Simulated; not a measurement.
# Pb2I4, PBEsol: a self-consistent calculation at fixed positions

Program: an electronic-structure code (development build), plane waves with its own PAW datasets. The cell is strained, with displaced atoms. It was generated, and needn't be a real material.

## Input

Lengths are in Å, energies in eV and positions fractional. Keys for the starting density, mixing and convergence are left out.

```yaml
crystal:
  lattice:
    - [4.478173, 0.008853, -0.07245]
    - [-2.23142, 3.857145, -0.064109]
    - [-0.221911, -0.354862, 13.746452]
  atoms:
    - { symbol: Pb, position: [0.337463, 0.677395, 0.001742] }
    - { symbol: Pb, position: [0.680803, 0.335312, 0.497394] }
    - { symbol: I, position: [0.316834, 0.655893, 0.370106] }
    - { symbol: I, position: [0.668758, 0.328457, 0.867974] }
    - { symbol: I, position: [0.999731, 0.992227, 0.630564] }
    - { symbol: I, position: [0.006391, 0.998011, 0.131043] }
kpoints:
  mp_grid: { grid: [5, 5, 2], shift: [0.5, 0.5, 0.5] }
magnetization:
  spin_polarized: false
scf:
  occupations: { method: fermi_dirac }
  lower_state_search: "off"
hamiltonian:
  pseudopotentials: { kind: paw }
  xc: pbesol
basis:
  ecutwfc: 420
```

## Result

- Free energy: -53242.5254 eV per cell, -8873.7542 eV per atom (its zero depends on the PAW datasets)
- Energy extrapolated to zero smearing: -53242.5254 eV per cell
- Valence electrons: 96
- k-points at the start of the run: 25
- Spin: not polarised

Electrons near each atom are the smooth valence density's integral over a sphere (radii in Å: Pb 1.40, I 1.40). The spheres may overlap, only waves up to 11 Å⁻¹ are summed, and the values aren't ionic charges.

| Atom | Electrons |
|---|---|
| Pb 1 | 11.89 |
| Pb 2 | 11.90 |
| I 3 | 15.10 |
| I 4 | 15.08 |
| I 5 | 15.09 |
| I 6 | 15.10 |

Long-wave Fourier components of the smooth valence density, as its integral over the cell times exp(-iG·r), in electrons:

| h k l | d, Å | Re | Im |
|---|---|---|---|
| 0 0 1 | 13.727 | -0.20 | -0.24 |
| 0 0 2 | 6.864 | 19.6 | 0.12 |
| 0 0 3 | 4.576 | -0.41 | -1.14 |
| 1 0 0 | 3.877 | 4.72 | -0.45 |
| 1 -1 0 | 3.867 | 1.18 | -0.98 |
| 0 1 0 | 3.858 | 3.01 | 0.49 |
| 1 0 -1 | 3.784 | 14.5 | -1.03 |
| 0 1 -1 | 3.765 | -13.3 | 0.88 |
| 1 -1 -1 | 3.724 | -14.4 | 1.26 |
| 1 -1 1 | 3.721 | 14.9 | 1.25 |
| 1 0 1 | 3.679 | -17.2 | -2.29 |
| 0 1 1 | 3.665 | 15.7 | 2.34 |
| 1 0 -2 | 3.456 | -8.49 | 32.9 |
| 0 1 -2 | 3.440 | -10.4 | 34.7 |

This state isn't known to be the ground state.
